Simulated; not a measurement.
# As4Sn2Zn2, a composed functional: a self-consistent calculation at fixed positions

Program: an electronic-structure code (development build), plane waves with its own PAW datasets. The cell is a known structure type with other elements put in, at an estimated volume. It was generated, and needn't be a real material.

## Input

Lengths are in Å, energies in eV and positions fractional. Keys for the starting density, mixing and convergence are left out.

```yaml
crystal:
  lattice:
    - [0.0, 5.883679, 0.0]
    - [5.883679, 0.0, 0.0]
    - [2.94184, 2.94184, -5.785099]
  atoms:
    - { symbol: As, position: [0.375, 0.389, 0.75] }
    - { symbol: As, position: [0.611, 0.125, 0.25] }
    - { symbol: As, position: [0.875, 0.861, 0.75] }
    - { symbol: As, position: [0.139, 0.625, 0.25] }
    - { symbol: Sn, position: [0.5, 0.5, 0.0] }
    - { symbol: Sn, position: [0.25, 0.75, 0.5] }
    - { symbol: Zn, position: [0.0, 0.0, 0.0] }
    - { symbol: Zn, position: [0.75, 0.25, 0.5] }
kpoints:
  mp_grid: { grid: [2, 2, 2], shift: [0, 0, 0] }
magnetization:
  spin_polarized: false
scf:
  occupations: { method: fermi_dirac, width: 0.0889 }
hamiltonian:
  pseudopotentials: { kind: paw }
  xc: { preset: r2scan0, exx: 0.264 }
basis:
  ecutwfc: 500
```

## Result

The hybrid ran on the mesh above. Its free energy and density were then corrected to a 4×4×3 mesh, by adding the change that an r2SCAN run showed between the two meshes.

- Free energy: -38181.6794 eV per cell, -4772.7099 eV per atom (its zero depends on the PAW datasets)
- Valence electrons: 112
- k-points at the start of the run: 4
- Spin: not polarised

Electrons near each atom are the smooth valence density's integral over a sphere (radii in Å: As 1.40, Sn 1.40, Zn 1.40). The spheres may overlap, only waves up to 11 Å⁻¹ are summed, and the values aren't ionic charges.

| Atom | Electrons |
|---|---|
| As 1 | 14.29 |
| As 2 | 14.29 |
| As 3 | 14.29 |
| As 4 | 14.29 |
| Sn 5 | 12.48 |
| Sn 6 | 12.48 |
| Zn 7 | 11.14 |
| Zn 8 | 11.14 |

Long-wave Fourier components of the smooth valence density, as its integral over the cell times exp(-iG·r), in electrons:

| h k l | d, Å | Re | Im |
|---|---|---|---|
| 0 1 0 | 5.245 | -2.43 | 2.43 |
| 0 1 1 | 5.245 | -2.43 | -2.43 |
| 1 0 0 | 5.245 | -2.43 | -2.43 |
| 1 0 1 | 5.245 | -2.43 | 2.43 |
| 1 1 0 | 3.378 | 35.7 | 43.4 |
| 1 1 2 | 3.378 | 35.7 | -43.4 |
| 1 -1 1 | 3.378 | 35.7 | 43.4 |
| 1 -1 -1 | 3.378 | 35.7 | -43.4 |
| 0 1 2 | 3.225 | 1.52 | -1.52 |
| 0 1 -1 | 3.225 | 1.52 | 1.52 |
| 1 0 2 | 3.225 | 1.52 | 1.52 |
| 1 0 -1 | 3.225 | 1.52 | -1.52 |
| 0 2 1 | 2.942 | -6.79 | 0.00 |
| 2 0 1 | 2.942 | -6.79 | 0.00 |

This state isn't known to be the ground state.
